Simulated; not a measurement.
# Nb2I4Se4, a composed functional: a self-consistent calculation at fixed positions

Program: an electronic-structure code (development build), plane waves with its own PAW datasets. The cell is a known structure type with other elements put in, then strained and with its atoms displaced. It was generated, and needn't be a real material.

## Input

Lengths are in Å, energies in eV and positions fractional. Keys for the starting density, mixing and convergence are left out.

```yaml
crystal:
  lattice:
    - [7.34952, 0.077009, 0.050653]
    - [3.607271, -6.259184, 0.091905]
    - [2.854389, 0.105415, -6.714552]
  atoms:
    - { symbol: Nb, position: [0.141416, 0.748894, 0.004503] }
    - { symbol: Nb, position: [0.84107, 0.302413, 0.017723] }
    - { symbol: I, position: [0.970363, 0.580926, 0.773345] }
    - { symbol: I, position: [0.446303, 0.55719, 0.249917] }
    - { symbol: I, position: [0.058087, 0.436025, 0.235005] }
    - { symbol: I, position: [0.553608, 0.411025, 0.796822] }
    - { symbol: Se, position: [0.863105, 0.028935, 0.362245] }
    - { symbol: Se, position: [0.112533, 0.04104, 0.700385] }
    - { symbol: Se, position: [0.630169, 0.01078, 0.168705] }
    - { symbol: Se, position: [0.301237, 0.038827, 0.882078] }
kpoints:
  mp_grid: { grid: [3, 3, 3], shift: [0.5, 0.5, 0.5] }
magnetization:
  spin_polarized: false
scf:
  occupations: { method: fermi_dirac }
  lower_state_search: "off"
hamiltonian:
  pseudopotentials: { kind: paw }
  xc:
    exchange: { pbe: { weight: 1.0, kappa: 1.26, mu: 0.2694 } }
    correlation: { pbe: { weight: 1.0, beta: 0.0418 } }
basis:
  ecutwfc: 420
```

## Result

- Free energy: -61557.5648 eV per cell, -6155.7565 eV per atom (its zero depends on the PAW datasets)
- Energy extrapolated to zero smearing: -61557.4889 eV per cell
- Valence electrons: 158
- k-points at the start of the run: 14
- Spin: not polarised

Electrons near each atom are the smooth valence density's integral over a sphere (radii in Å: Nb 1.40, I 1.40, Se 1.40). The spheres may overlap, only waves up to 11 Å⁻¹ are summed, and the values aren't ionic charges.

| Atom | Electrons |
|---|---|
| Nb 1 | 11.08 |
| Nb 2 | 11.24 |
| I 3 | 15.16 |
| I 4 | 15.20 |
| I 5 | 15.15 |
| I 6 | 15.17 |
| Se 7 | 14.80 |
| Se 8 | 15.09 |
| Se 9 | 14.76 |
| Se 10 | 15.08 |

Long-wave Fourier components of the smooth valence density, as its integral over the cell times exp(-iG·r), in electrons:

| h k l | d, Å | Re | Im |
|---|---|---|---|
| 0 0 1 | 6.733 | 34.1 | -2.47 |
| 0 1 0 | 6.295 | -0.09 | -11.4 |
| 1 0 0 | 6.000 | 18.8 | -3.30 |
| 1 1 0 | 5.944 | 17.7 | 1.66 |
| 1 0 1 | 5.548 | 13.0 | 1.90 |
| 1 1 1 | 5.420 | 21.8 | -4.66 |
| 0 1 -1 | 4.650 | -7.52 | -3.36 |
| 0 1 1 | 4.549 | -3.69 | 0.77 |
| 1 1 -1 | 3.873 | -28.2 | -5.72 |
| 1 0 -1 | 3.857 | -22.6 | -14.2 |
| 2 1 1 | 3.644 | 4.70 | -9.78 |
| 1 -1 0 | 3.587 | -7.77 | -2.68 |
| 1 2 0 | 3.551 | -14.0 | -8.03 |
| 1 0 2 | 3.507 | 5.79 | 1.96 |

This state isn't known to be the ground state.
